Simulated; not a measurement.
# O2KMn, a composed functional: a self-consistent calculation at fixed positions

Program: an electronic-structure code (development build), plane waves with its own PAW datasets. The cell is a known structure type with other elements put in, then strained and with its atoms displaced. It was generated, and needn't be a real material.

## Input

Lengths are in Å, energies in eV and positions fractional. Keys for the starting density, mixing and convergence are left out.

```yaml
crystal:
  lattice:
    - [0.047755, 3.106173, -0.00268]
    - [3.116002, -1.506083, -0.038026]
    - [-0.537298, 1.548554, -5.828249]
  atoms:
    - { symbol: O, position: [0.324239, 0.802071, 0.171263] }
    - { symbol: O, position: [0.712274, 0.260854, 0.754841] }
    - { symbol: K, position: [0.506401, 0.577853, 0.481386] }
    - { symbol: Mn, position: [0.021582, 0.995346, 0.003504], spin: 4.5 }
kpoints:
  mp_grid: { grid: [6, 6, 3], shift: [0, 0, 0] }
magnetization:
  spin_polarized: true
scf:
  occupations: { method: fermi_dirac }
hamiltonian:
  pseudopotentials: { kind: paw }
  xc: { exchange: pbe, correlation: pbe, exx: { coeff: 0.102 } }
basis:
  ecutwfc: 420
```

## Result

- Free energy: -6571.7766 eV per cell, -1642.9441 eV per atom (its zero depends on the PAW datasets)
- Energy extrapolated to zero smearing: -6571.7765 eV per cell
- Valence electrons: 36
- k-points at the start of the run: 56
- Spin: collinear
- Total spin moment of the cell: about 4.0 μB

Electrons near each atom are the smooth valence density's integral over a sphere (radii in Å: O 0.95, K 1.40, Mn 1.40). The spheres may overlap, only waves up to 11 Å⁻¹ are summed, and the values aren't ionic charges. The spin moments are the program's own, from other spheres that don't overlap.

| Atom | Electrons | Spin moment, μB |
|---|---|---|
| O 1 | 5.67 | 0.04 |
| O 2 | 5.52 | -0.09 |
| K 3 | 8.01 | 0.00 |
| Mn 4 | 14.20 | 3.36 |

Long-wave Fourier components of the smooth valence density, as its integral over the cell times exp(-iG·r), in electrons:

| h k l | d, Å | Re | Im |
|---|---|---|---|
| 0 0 1 | 5.833 | 8.64 | -0.41 |
| 0 1 0 | 3.128 | 6.96 | 2.56 |
| 0 0 2 | 2.917 | 7.94 | -2.73 |
| 0 1 -1 | 2.858 | 6.52 | 1.12 |
| 1 0 0 | 2.760 | 1.99 | -0.82 |
| 1 0 1 | 2.715 | 5.75 | -2.14 |
| 1 -1 1 | 2.698 | 5.19 | -4.31 |
| 0 1 1 | 2.666 | 21.9 | -1.29 |
| 1 -1 0 | 2.653 | 5.38 | -0.29 |
| 1 0 -1 | 2.321 | 17.9 | -3.61 |
| 1 -1 2 | 2.285 | 17.0 | 4.13 |
| 1 0 2 | 2.242 | 3.57 | -2.57 |
| 0 1 -2 | 2.228 | 2.34 | 5.59 |
| 1 -1 -1 | 2.206 | 1.73 | -1.89 |

This state isn't known to be the ground state.
